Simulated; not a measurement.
# Rb2O2Co, a composed functional: a self-consistent calculation at fixed positions

Program: an electronic-structure code (development build), plane waves with its own PAW datasets. The cell is a known structure type with other elements put in, at an estimated volume. It was generated, and needn't be a real material.

## Input

Lengths are in Å, energies in eV and positions fractional. Keys for the starting density, mixing and convergence are left out.

```yaml
crystal:
  lattice:
    - [0.0, 4.133673, 0.0]
    - [4.133673, 0.0, 0.0]
    - [2.066837, 2.066837, -6.521996]
  atoms:
    - { symbol: Rb, position: [0.3451, 0.3451, 0.3098] }
    - { symbol: Rb, position: [0.6549, 0.6549, 0.6902] }
    - { symbol: O, position: [0.1273, 0.1273, 0.7454] }
    - { symbol: O, position: [0.8727, 0.8727, 0.2546] }
    - { symbol: Co, position: [0.0, 0.0, 0.0], spin: 3.0 }
kpoints:
  mp_grid: { grid: [3, 3, 2], shift: [0, 0, 0] }
magnetization:
  spin_polarized: true
scf:
  occupations: { method: cold, width: 0.0252 }
hamiltonian:
  pseudopotentials: { kind: paw }
  xc:
    exchange: pbe
    correlation: pbe
    exx: [{ coeff: 0.251, omega: 1.17 }, { coeff: 0.043 }]
basis:
  ecutwfc: 420
```

## Result

The hybrid ran on the mesh above. Its free energy and density were then corrected to a 5×5×3 mesh, by adding the change that a PBE run showed between the two meshes.

- Free energy: -12798.0785 eV per cell, -2559.6157 eV per atom (its zero depends on the PAW datasets)
- Valence electrons: 47
- k-points at the start of the run: 8
- Spin: collinear
- Total spin moment of the cell: about 3.0 μB

Electrons near each atom are the smooth valence density's integral over a sphere (radii in Å: Rb 1.40, O 0.95, Co 1.39). The spheres may overlap, only waves up to 11 Å⁻¹ are summed, and the values aren't ionic charges. The spin moments are the program's own, from other spheres that don't overlap.

| Atom | Electrons | Spin moment, μB |
|---|---|---|
| Rb 1 | 7.48 | 0.00 |
| Rb 2 | 7.48 | 0.00 |
| O 3 | 5.72 | 0.23 |
| O 4 | 5.72 | 0.23 |
| Co 5 | 17.82 | 2.19 |

Long-wave Fourier components of the smooth valence density, as its integral over the cell times exp(-iG·r), in electrons:

| h k l | d, Å | Re | Im |
|---|---|---|---|
| 0 0 1 | 6.522 | 9.96 | 0.00 |
| 0 1 0 | 3.941 | 15.0 | 0.00 |
| 0 1 1 | 3.941 | 15.0 | 0.00 |
| 1 0 0 | 3.941 | 15.0 | 0.00 |
| 1 0 1 | 3.941 | 15.0 | 0.00 |
| 0 0 2 | 3.261 | -3.55 | 0.00 |
| 0 1 -1 | 2.996 | 13.8 | 0.00 |
| 1 0 -1 | 2.996 | 13.8 | 0.00 |
| 0 1 2 | 2.996 | 13.8 | 0.00 |
| 1 0 2 | 2.996 | 13.8 | 0.00 |
| 1 -1 0 | 2.923 | 29.3 | 0.00 |
| 1 1 1 | 2.923 | 29.3 | 0.00 |
| 1 1 0 | 2.667 | 8.73 | 0.00 |
| 1 1 2 | 2.667 | 8.73 | 0.00 |

This state isn't known to be the ground state.
